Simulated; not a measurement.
# Eu4Ga4Ge4, PBE: a self-consistent calculation at fixed positions

Program: an electronic-structure code (development build), plane waves with its own PAW datasets. The cell is strained, with displaced atoms. It was generated, and needn't be a real material.

## Input

Lengths are in Å, energies in eV and positions fractional. Keys for the starting density, mixing and convergence are left out.

```yaml
crystal:
  lattice:
    - [2.024772, 3.724904, 0.25014]
    - [-2.06919, 3.750549, 0.176615]
    - [0.311038, 1.042318, 17.050475]
  atoms:
    - { symbol: Eu, position: [0.985445, 0.967827, 0.997471] }
    - { symbol: Eu, position: [0.950618, 0.037586, 0.494185] }
    - { symbol: Eu, position: [0.023582, 0.997064, 0.252668] }
    - { symbol: Eu, position: [0.030116, 0.980637, 0.755281] }
    - { symbol: Ga, position: [0.689421, 0.672962, 0.150542] }
    - { symbol: Ga, position: [0.306035, 0.318708, 0.640913] }
    - { symbol: Ga, position: [0.650221, 0.698207, 0.343523] }
    - { symbol: Ga, position: [0.35557, 0.277051, 0.854571] }
    - { symbol: Ge, position: [0.332501, 0.312441, 0.112647] }
    - { symbol: Ge, position: [0.63643, 0.661252, 0.61359] }
    - { symbol: Ge, position: [0.320959, 0.338235, 0.391905] }
    - { symbol: Ge, position: [0.659997, 0.656647, 0.888214] }
kpoints:
  mp_grid: { grid: [5, 5, 1], shift: [0.0, 0.5, 0.5] }
magnetization:
  spin_polarized: false
scf:
  occupations: { method: fermi_dirac }
  lower_state_search: "off"
hamiltonian:
  pseudopotentials: { kind: paw }
  xc: pbe
basis:
  ecutwfc: 420
```

## Result

- Free energy: -67358.0028 eV per cell, -5613.1669 eV per atom (its zero depends on the PAW datasets)
- Energy extrapolated to zero smearing: -67356.3355 eV per cell
- Valence electrons: 176
- k-points at the start of the run: 13
- Spin: not polarised

Electrons near each atom are the smooth valence density's integral over a sphere (radii in Å: Eu 1.40, Ga 1.40, Ge 1.40). The spheres may overlap, only waves up to 11 Å⁻¹ are summed, and the values aren't ionic charges.

| Atom | Electrons |
|---|---|
| Eu 1 | 14.78 |
| Eu 2 | 14.78 |
| Eu 3 | 14.86 |
| Eu 4 | 14.79 |
| Ga 5 | 12.28 |
| Ga 6 | 12.24 |
| Ga 7 | 12.25 |
| Ga 8 | 12.32 |
| Ge 9 | 13.13 |
| Ge 10 | 13.10 |
| Ge 11 | 13.11 |
| Ge 12 | 13.18 |

Long-wave Fourier components of the smooth valence density, as its integral over the cell times exp(-iG·r), in electrons:

| h k l | d, Å | Re | Im |
|---|---|---|---|
| 0 0 1 | 16.955 | 0.24 | -1.03 |
| 0 0 2 | 8.477 | -5.30 | 2.53 |
| 0 0 3 | 5.652 | -1.31 | 2.88 |
| 0 0 4 | 4.239 | -28.7 | -0.46 |
| 1 1 1 | 3.724 | -2.69 | 4.39 |
| 1 1 0 | 3.717 | -1.67 | -2.01 |
| 0 1 0 | 3.608 | 8.87 | -0.45 |
| 1 1 2 | 3.563 | 2.61 | 11.8 |
| 1 0 0 | 3.561 | 1.61 | -1.06 |
| 1 0 1 | 3.550 | 5.65 | -1.00 |
| 0 1 1 | 3.547 | 6.70 | 4.20 |
| 1 1 -1 | 3.545 | -0.93 | 0.10 |
| 0 1 -1 | 3.512 | -2.84 | 3.77 |
| 1 0 -1 | 3.425 | -4.45 | 2.72 |

This state isn't known to be the ground state.
